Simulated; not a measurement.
# SnCd4, PBE: a self-consistent calculation at fixed positions

Program: an electronic-structure code (development build), plane waves with its own PAW datasets. The cell is a known structure type with other elements put in, at an estimated volume. It was generated, and needn't be a real material.

## Input

Lengths are in Å, energies in eV and positions fractional. Keys for the starting density, mixing and convergence are left out.

```yaml
crystal:
  lattice:
    - [5.262522, 0.0, 0.0]
    - [0.0, 5.262522, 0.0]
    - [0.0, 0.0, 5.262522]
  atoms:
    - { symbol: Sn, position: [0.0, 0.0, 0.0] }
    - { symbol: Cd, position: [0.25, 0.25, 0.25] }
    - { symbol: Cd, position: [0.75, 0.75, 0.25] }
    - { symbol: Cd, position: [0.25, 0.75, 0.75] }
    - { symbol: Cd, position: [0.75, 0.25, 0.75] }
kpoints:
  mp_grid: { grid: [4, 4, 4], shift: [0.0, 0.0, 0.0] }
magnetization:
  spin_polarized: false
scf:
  occupations: { method: fermi_dirac }
  lower_state_search: "off"
hamiltonian:
  pseudopotentials: { kind: paw }
  xc: pbe
basis:
  ecutwfc: 420
```

## Result

- Free energy: -39035.4979 eV per cell, -7807.0996 eV per atom (its zero depends on the PAW datasets)
- Energy extrapolated to zero smearing: -39035.4547 eV per cell
- Valence electrons: 94
- k-points at the start of the run: 10
- Spin: not polarised

Electrons near each atom are the smooth valence density's integral over a sphere (radii in Å: Sn 1.40, Cd 1.40). The spheres may overlap, only waves up to 11 Å⁻¹ are summed, and the values aren't ionic charges.

| Atom | Electrons |
|---|---|
| Sn 1 | 13.23 |
| Cd 2 | 18.85 |
| Cd 3 | 18.85 |
| Cd 4 | 18.85 |
| Cd 5 | 18.85 |

Long-wave Fourier components of the smooth valence density, as its integral over the cell times exp(-iG·r), in electrons:

| h k l | d, Å | Re | Im |
|---|---|---|---|
| 0 0 1 | 5.263 | 11.5 | 0.00 |
| 0 1 0 | 5.263 | 11.5 | 0.00 |
| 1 0 0 | 5.263 | 11.5 | 0.00 |
| 0 1 1 | 3.721 | 9.66 | 0.00 |
| 0 1 -1 | 3.721 | 9.66 | 0.00 |
| 1 0 1 | 3.721 | 9.66 | 0.00 |
| 1 0 -1 | 3.721 | 9.66 | 0.00 |
| 1 1 0 | 3.721 | 9.66 | 0.00 |
| 1 -1 0 | 3.721 | 9.66 | 0.00 |
| 1 1 1 | 3.038 | 8.24 | 54.1 |
| 1 1 -1 | 3.038 | 8.24 | -54.1 |
| 1 -1 1 | 3.038 | 8.24 | -54.1 |
| 1 -1 -1 | 3.038 | 8.24 | 54.1 |
| 0 0 2 | 2.631 | -41.5 | 0.00 |

This state isn't known to be the ground state.
